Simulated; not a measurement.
# NS2Cl6Sb, a composed functional: a self-consistent calculation at fixed positions

Program: an electronic-structure code (development build), plane waves with its own PAW datasets. The cell is disordered. It was generated, and needn't be a real material.

## Input

Lengths are in Å, energies in eV and positions fractional. Keys for the starting density, mixing and convergence are left out.

```yaml
crystal:
  lattice:
    - [6.106925, 0.448882, 0.290281]
    - [0.656679, 5.976099, -0.278172]
    - [0.506527, -0.166426, 7.35752]
  atoms:
    - { symbol: "N", position: [0.50483, 0.494395, 0.893209] }
    - { symbol: S, position: [0.12983, 0.799681, 0.045098] }
    - { symbol: S, position: [0.297288, 0.018397, 0.350853] }
    - { symbol: Cl, position: [0.851591, 0.446374, 0.108388] }
    - { symbol: Cl, position: [0.964194, 0.435069, 0.488408] }
    - { symbol: Sb, position: [0.791726, 0.965132, 0.42437] }
    - { symbol: Cl, position: [0.799205, 0.754438, 0.809433] }
    - { symbol: Cl, position: [0.381901, 0.462076, 0.254061] }
    - { symbol: Cl, position: [0.273513, 0.701248, 0.640174] }
    - { symbol: Cl, position: [0.387846, 0.094974, 0.846888] }
kpoints:
  mp_grid: { grid: [3, 3, 3], shift: [0.5, 0.5, 0.0] }
magnetization:
  spin_polarized: false
scf:
  occupations: { method: fermi_dirac }
  lower_state_search: "off"
hamiltonian:
  pseudopotentials: { kind: paw }
  xc:
    exchange: { pbe: { weight: 1.0, kappa: 0.748, mu: 0.1534 } }
    correlation: { pbe: { weight: 1.0, beta: 0.0733 } }
basis:
  ecutwfc: 420
```

## Result

- Free energy: -14949.0964 eV per cell, -1494.9096 eV per atom (its zero depends on the PAW datasets)
- Energy extrapolated to zero smearing: -14948.9236 eV per cell
- Valence electrons: 74
- k-points at the start of the run: 14
- Spin: not polarised

Electrons near each atom are the smooth valence density's integral over a sphere (radii in Å: N 1.02, S 1.32, Cl 1.28, Sb 1.40). The spheres may overlap, only waves up to 11 Å⁻¹ are summed, and the values aren't ionic charges.

| Atom | Electrons |
|---|---|
| N 1 | 3.99 |
| S 2 | 4.66 |
| S 3 | 4.77 |
| Cl 4 | 5.94 |
| Cl 5 | 5.98 |
| Sb 6 | 12.51 |
| Cl 7 | 5.94 |
| Cl 8 | 5.92 |
| Cl 9 | 5.94 |
| Cl 10 | 5.92 |

Long-wave Fourier components of the smooth valence density, as its integral over the cell times exp(-iG·r), in electrons:

| h k l | d, Å | Re | Im |
|---|---|---|---|
| 0 0 1 | 7.303 | -5.86 | -3.61 |
| 1 0 0 | 5.982 | 2.02 | 2.19 |
| 0 1 0 | 5.901 | 0.54 | 8.87 |
| 1 0 1 | 4.947 | -4.02 | -9.57 |
| 0 1 -1 | 4.789 | -2.87 | -0.28 |
| 1 1 0 | 4.661 | -1.27 | 7.45 |
| 0 1 1 | 4.413 | -15.9 | -0.89 |
| 1 0 -1 | 4.364 | -8.30 | -0.25 |
| 1 1 1 | 3.990 | 3.69 | -10.3 |
| 1 1 -1 | 3.871 | 0.01 | -3.47 |
| 1 -1 0 | 3.855 | 1.03 | -0.71 |
| 0 0 2 | 3.652 | 3.72 | 12.3 |
| 1 -1 1 | 3.619 | 6.63 | -15.7 |
| 1 0 2 | 3.310 | 2.98 | 0.95 |

This state isn't known to be the ground state.
